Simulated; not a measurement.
# La4S8Cu4, PBE: a self-consistent calculation at fixed positions

Program: an electronic-structure code (development build), plane waves with its own PAW datasets. The cell is a known structure type with other elements put in, at an estimated volume. It was generated, and needn't be a real material.

## Input

Lengths are in Å, energies in eV and positions fractional. Keys for the starting density, mixing and convergence are left out.

```yaml
crystal:
  lattice:
    - [6.685285, 0.0, 0.0]
    - [0.0, 7.35749, 0.0]
    - [-1.039372, 0.0, 6.923173]
  atoms:
    - { symbol: La, position: [0.8074, 0.05211, 0.19748] }
    - { symbol: La, position: [0.1926, 0.55211, 0.30252] }
    - { symbol: La, position: [0.1926, 0.94789, 0.80252] }
    - { symbol: La, position: [0.8074, 0.44789, 0.69748] }
    - { symbol: S, position: [0.4115, 0.61591, 0.71912] }
    - { symbol: S, position: [0.5885, 0.11591, 0.78088] }
    - { symbol: S, position: [0.5885, 0.38409, 0.28088] }
    - { symbol: S, position: [0.4115, 0.88409, 0.21912] }
    - { symbol: Cu, position: [0.41284, 0.15604, 0.43767] }
    - { symbol: Cu, position: [0.58716, 0.65604, 0.06233] }
    - { symbol: Cu, position: [0.58716, 0.84396, 0.56233] }
    - { symbol: Cu, position: [0.41284, 0.34396, 0.93767] }
    - { symbol: S, position: [0.08125, 0.228, 0.50074] }
    - { symbol: S, position: [0.91875, 0.728, 0.99926] }
    - { symbol: S, position: [0.91875, 0.772, 0.49926] }
    - { symbol: S, position: [0.08125, 0.272, 0.00074] }
kpoints:
  mp_grid: { grid: [3, 3, 3], shift: [0.5, 0.0, 0.5] }
magnetization:
  spin_polarized: false
scf:
  occupations: { method: gaussian, width: 0.1123 }
  lower_state_search: "off"
hamiltonian:
  pseudopotentials: { kind: paw }
  xc: pbe
basis:
  ecutwfc: 420
```

## Result

- Free energy: -58741.0043 eV per cell, -3671.3128 eV per atom (its zero depends on the PAW datasets)
- Energy extrapolated to zero smearing: -58741.0043 eV per cell
- Valence electrons: 168
- k-points at the start of the run: 10
- Spin: not polarised

Electrons near each atom are the smooth valence density's integral over a sphere (radii in Å: La 1.40, S 1.32, Cu 1.40). The spheres may overlap, only waves up to 11 Å⁻¹ are summed, and the values aren't ionic charges.

| Atom | Electrons |
|---|---|
| La 1 | 8.16 |
| La 2 | 8.16 |
| La 3 | 8.16 |
| La 4 | 8.16 |
| S 5 | 5.39 |
| S 6 | 5.39 |
| S 7 | 5.39 |
| S 8 | 5.39 |
| Cu 9 | 18.50 |
| Cu 10 | 18.50 |
| Cu 11 | 18.50 |
| Cu 12 | 18.50 |
| S 13 | 5.42 |
| S 14 | 5.42 |
| S 15 | 5.42 |
| S 16 | 5.42 |

Long-wave Fourier components of the smooth valence density, as its integral over the cell times exp(-iG·r), in electrons:

| h k l | d, Å | Re | Im |
|---|---|---|---|
| 1 0 0 | 6.611 | -48.2 | 0.00 |
| 0 1 1 | 5.042 | -26.1 | 0.00 |
| 0 1 -1 | 5.042 | -26.1 | 0.00 |
| 1 1 0 | 4.918 | -23.3 | 0.00 |
| 1 -1 0 | 4.918 | 23.3 | 0.00 |
| 1 1 -1 | 4.236 | 20.0 | 0.00 |
| 1 -1 -1 | 4.236 | 20.0 | 0.00 |
| 1 1 1 | 3.815 | 32.9 | 0.00 |
| 1 -1 1 | 3.815 | 32.9 | 0.00 |
| 0 2 0 | 3.679 | -19.2 | 0.00 |
| 0 0 2 | 3.462 | 29.0 | 0.00 |
| 2 0 0 | 3.306 | 25.8 | 0.00 |
| 1 0 -2 | 3.273 | -51.4 | 0.00 |
| 0 2 1 | 3.249 | -20.0 | 0.00 |

This state isn't known to be the ground state.
